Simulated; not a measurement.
# Be4O4, PBE: a self-consistent calculation at fixed positions

Program: an electronic-structure code (development build), plane waves with its own PAW datasets. The cell is a slab in vacuum. It was generated, and needn't be a real material.

## Input

Lengths are in Å, energies in eV and positions fractional. Keys for the starting density, mixing and convergence are left out.

```yaml
crystal:
  lattice:
    - [4.539274, 0.0, 0.0]
    - [-0.110139, 4.451538, 0.0]
    - [0.0, 0.0, 18.60967342]
  atoms:
    - { symbol: Be, position: [0.415319, 0.012134, 0.46836393] }
    - { symbol: Be, position: [0.891159, 0.956859, 0.5432483] }
    - { symbol: Be, position: [0.094772, 0.463747, 0.4690059] }
    - { symbol: Be, position: [0.573876, 0.523726, 0.53400602] }
    - { symbol: O, position: [0.430031, 0.35717, 0.4567517] }
    - { symbol: O, position: [0.890191, 0.389416, 0.54026013] }
    - { symbol: O, position: [0.06595, 0.842363, 0.45834245] }
    - { symbol: O, position: [0.579842, 0.920422, 0.53329675] }
kpoints:
  mp_grid: { grid: [4, 4, 1], shift: [0.0, 0.5, 0.0] }
magnetization:
  spin_polarized: false
scf:
  occupations: { method: fermi_dirac, width: 0.0179 }
  lower_state_search: "off"
hamiltonian:
  pseudopotentials: { kind: paw }
  xc: pbe
efield:
  axis: 3
  dipole_correction: true
  amplitude: 0.128
basis:
  ecutwfc: 420
```

## Result

- Free energy: -2646.2600 eV per cell, -330.7825 eV per atom (its zero depends on the PAW datasets)
- Energy extrapolated to zero smearing: -2646.2600 eV per cell
- Valence electrons: 32
- k-points at the start of the run: 8
- Spin: not polarised

Electrons near each atom are the smooth valence density's integral over a sphere (radii in Å: Be 1.31, O 0.95). The spheres may overlap, only waves up to 11 Å⁻¹ are summed, and the values aren't ionic charges.

| Atom | Electrons |
|---|---|
| Be 1 | 4.27 |
| Be 2 | 3.39 |
| Be 3 | 3.43 |
| Be 4 | 3.21 |
| O 5 | 5.81 |
| O 6 | 5.76 |
| O 7 | 5.69 |
| O 8 | 5.93 |

Long-wave Fourier components of the smooth valence density, as its integral over the cell times exp(-iG·r), in electrons:

| h k l | d, Å | Re | Im |
|---|---|---|---|
| 0 0 1 | 18.610 | -30.6 | -0.32 |
| 0 0 2 | 9.305 | 26.8 | 0.58 |
| 0 0 3 | 6.203 | -21.2 | -0.70 |
| 0 0 4 | 4.652 | 14.7 | 0.66 |
| 1 0 0 | 4.538 | -0.66 | 1.57 |
| 0 1 0 | 4.452 | 0.16 | -0.47 |
| 1 0 1 | 4.409 | -2.37 | -1.43 |
| 1 0 -1 | 4.409 | 3.74 | -1.65 |
| 0 1 1 | 4.329 | 0.06 | 0.52 |
| 0 1 -1 | 4.329 | -0.48 | 0.31 |
| 1 0 2 | 4.079 | 4.99 | 1.28 |
| 1 0 -2 | 4.079 | -6.45 | 1.63 |
| 0 1 2 | 4.016 | -0.16 | -0.47 |
| 0 1 -2 | 4.016 | 0.85 | -0.05 |

This state isn't known to be the ground state.
